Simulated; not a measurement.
# WFeBa2O6, a composed functional: a self-consistent calculation at fixed positions

Program: an electronic-structure code (development build), plane waves with its own PAW datasets. The cell is strained, with displaced atoms. It was generated, and needn't be a real material.

## Input

Lengths are in Å, energies in eV and positions fractional. Keys for the starting density, mixing and convergence are left out.

```yaml
crystal:
  lattice:
    - [-2.747713, 2.846686, 3.880644]
    - [2.786244, -2.94177, 3.97528]
    - [2.623095, 2.817152, -3.94799]
  atoms:
    - { symbol: W, position: [0.00275, 0.003372, 0.995794] }
    - { symbol: Fe, position: [0.510605, 0.502724, 0.00109] }
    - { symbol: Ba, position: [0.764065, 0.262877, 0.513309] }
    - { symbol: Ba, position: [0.246381, 0.742829, 0.494337] }
    - { symbol: O, position: [0.245239, 0.250205, 0.483803] }
    - { symbol: O, position: [0.242479, 0.759038, 0.993154] }
    - { symbol: O, position: [0.765235, 0.765624, 0.525446] }
    - { symbol: O, position: [0.756267, 0.234813, 0.00305] }
    - { symbol: O, position: [0.23565, 0.243634, 0.005987] }
    - { symbol: O, position: [0.756695, 0.763994, 0.999106] }
kpoints:
  mp_grid: { grid: [4, 4, 5], shift: [0.5, 0.5, 0.0] }
magnetization:
  spin_polarized: false
scf:
  occupations: { method: methfessel_paxton, width: 0.0682 }
  lower_state_search: "off"
hamiltonian:
  pseudopotentials: { kind: paw }
  xc:
    exchange: { pbe: { weight: 1.0, kappa: 1.261, mu: 0.1652 } }
    correlation: lyp
basis:
  ecutwfc: 420
```

## Result

- Free energy: -29944.3283 eV per cell, -2994.4328 eV per atom (its zero depends on the PAW datasets)
- Energy extrapolated to zero smearing: -29944.3283 eV per cell
- Valence electrons: 86
- k-points at the start of the run: 40
- Spin: not polarised

Electrons near each atom are the smooth valence density's integral over a sphere (radii in Å: W 1.40, Fe 1.40, Ba 1.40, O 0.95). The spheres may overlap, only waves up to 11 Å⁻¹ are summed, and the values aren't ionic charges.

| Atom | Electrons |
|---|---|
| W 1 | 14.17 |
| Fe 2 | 16.05 |
| Ba 3 | 7.50 |
| Ba 4 | 7.50 |
| O 5 | 5.82 |
| O 6 | 5.77 |
| O 7 | 5.87 |
| O 8 | 5.79 |
| O 9 | 5.84 |
| O 10 | 5.79 |

Long-wave Fourier components of the smooth valence density, as its integral over the cell times exp(-iG·r), in electrons:

| h k l | d, Å | Re | Im |
|---|---|---|---|
| 0 1 -1 | 4.643 | -0.44 | -0.31 |
| 1 0 0 | 4.540 | -0.93 | 0.70 |
| 0 1 0 | 4.472 | -2.24 | 0.01 |
| 1 0 -1 | 4.434 | -1.67 | 0.44 |
| 1 -1 0 | 3.999 | 22.0 | 0.38 |
| 1 1 -1 | 3.927 | 21.9 | -1.90 |
| 0 0 1 | 3.824 | 21.9 | 0.64 |
| 0 2 -1 | 2.835 | 15.4 | -1.41 |
| 1 -1 1 | 2.829 | 15.3 | -0.24 |
| 2 0 -1 | 2.770 | 14.7 | -2.85 |
| 1 1 -2 | 2.753 | 14.7 | -1.44 |
| 1 1 0 | 2.727 | 14.4 | -0.55 |
| 1 -1 -1 | 2.703 | 14.2 | -0.17 |
| 1 -2 1 | 2.447 | -4.88 | 0.80 |

This state isn't known to be the ground state.
